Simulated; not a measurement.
# Sr2Zn4, a composed functional: a self-consistent calculation at fixed positions

Program: an electronic-structure code (development build), plane waves with its own PAW datasets. The cell is strained, with displaced atoms. It was generated, and needn't be a real material.

## Input

Lengths are in Å, energies in eV and positions fractional. Keys for the starting density, mixing and convergence are left out.

```yaml
crystal:
  lattice:
    - [-2.445342, 3.841278, 3.875208]
    - [4.836874, -0.098018, 0.06482]
    - [2.285466, 3.927878, -4.059236]
  atoms:
    - { symbol: Sr, position: [0.307753, 0.041285, 0.206315] }
    - { symbol: Sr, position: [0.697701, 0.956535, 0.800767] }
    - { symbol: Zn, position: [0.269866, 0.337572, 0.596165] }
    - { symbol: Zn, position: [0.897547, 0.334547, 0.225908] }
    - { symbol: Zn, position: [0.721244, 0.659499, 0.394891] }
    - { symbol: Zn, position: [0.109499, 0.660125, 0.78152] }
kpoints:
  mp_grid: { grid: [2, 3, 2], shift: [0, 0, 0] }
magnetization:
  spin_polarized: false
scf:
  occupations: { method: fermi_dirac, width: 0.1447 }
hamiltonian:
  pseudopotentials: { kind: paw }
  xc: { preset: r2scan0, exx: 0.179 }
basis:
  ecutwfc: 500
```

## Result

The hybrid ran on the mesh above. Its free energy and density were then corrected to a 4×4×3 mesh, by adding the change that an r2SCAN run showed between the two meshes.

- Free energy: -20409.5155 eV per cell, -3401.5859 eV per atom (its zero depends on the PAW datasets)
- Valence electrons: 68
- k-points at the start of the run: 8
- Spin: not polarised

Electrons near each atom are the smooth valence density's integral over a sphere (radii in Å: Sr 1.40, Zn 1.40). The spheres may overlap, only waves up to 11 Å⁻¹ are summed, and the values aren't ionic charges.

| Atom | Electrons |
|---|---|
| Sr 1 | 8.00 |
| Sr 2 | 8.00 |
| Zn 3 | 11.11 |
| Zn 4 | 11.12 |
| Zn 5 | 11.11 |
| Zn 6 | 11.10 |

Long-wave Fourier components of the smooth valence density, as its integral over the cell times exp(-iG·r), in electrons:

| h k l | d, Å | Re | Im |
|---|---|---|---|
| 0 0 1 | 5.699 | -9.17 | -0.68 |
| 1 0 0 | 5.443 | 8.47 | -0.38 |
| 0 1 0 | 4.182 | -8.62 | -0.19 |
| 1 -1 0 | 4.178 | -1.36 | 1.08 |
| 1 -1 -1 | 4.090 | -8.34 | 0.22 |
| 0 1 1 | 4.030 | 0.32 | 0.79 |
| 1 0 -1 | 3.995 | -8.34 | 0.05 |
| 1 0 1 | 3.879 | 16.0 | 0.58 |
| 0 1 -1 | 2.957 | 16.1 | 0.66 |
| 1 -1 1 | 2.931 | -21.9 | -0.56 |
| 0 0 2 | 2.849 | -17.7 | 1.32 |
| 1 -1 -2 | 2.841 | 16.1 | 0.26 |
| 1 1 0 | 2.833 | -15.3 | -0.42 |
| 2 -1 0 | 2.829 | -19.3 | 1.46 |

This state isn't known to be the ground state.
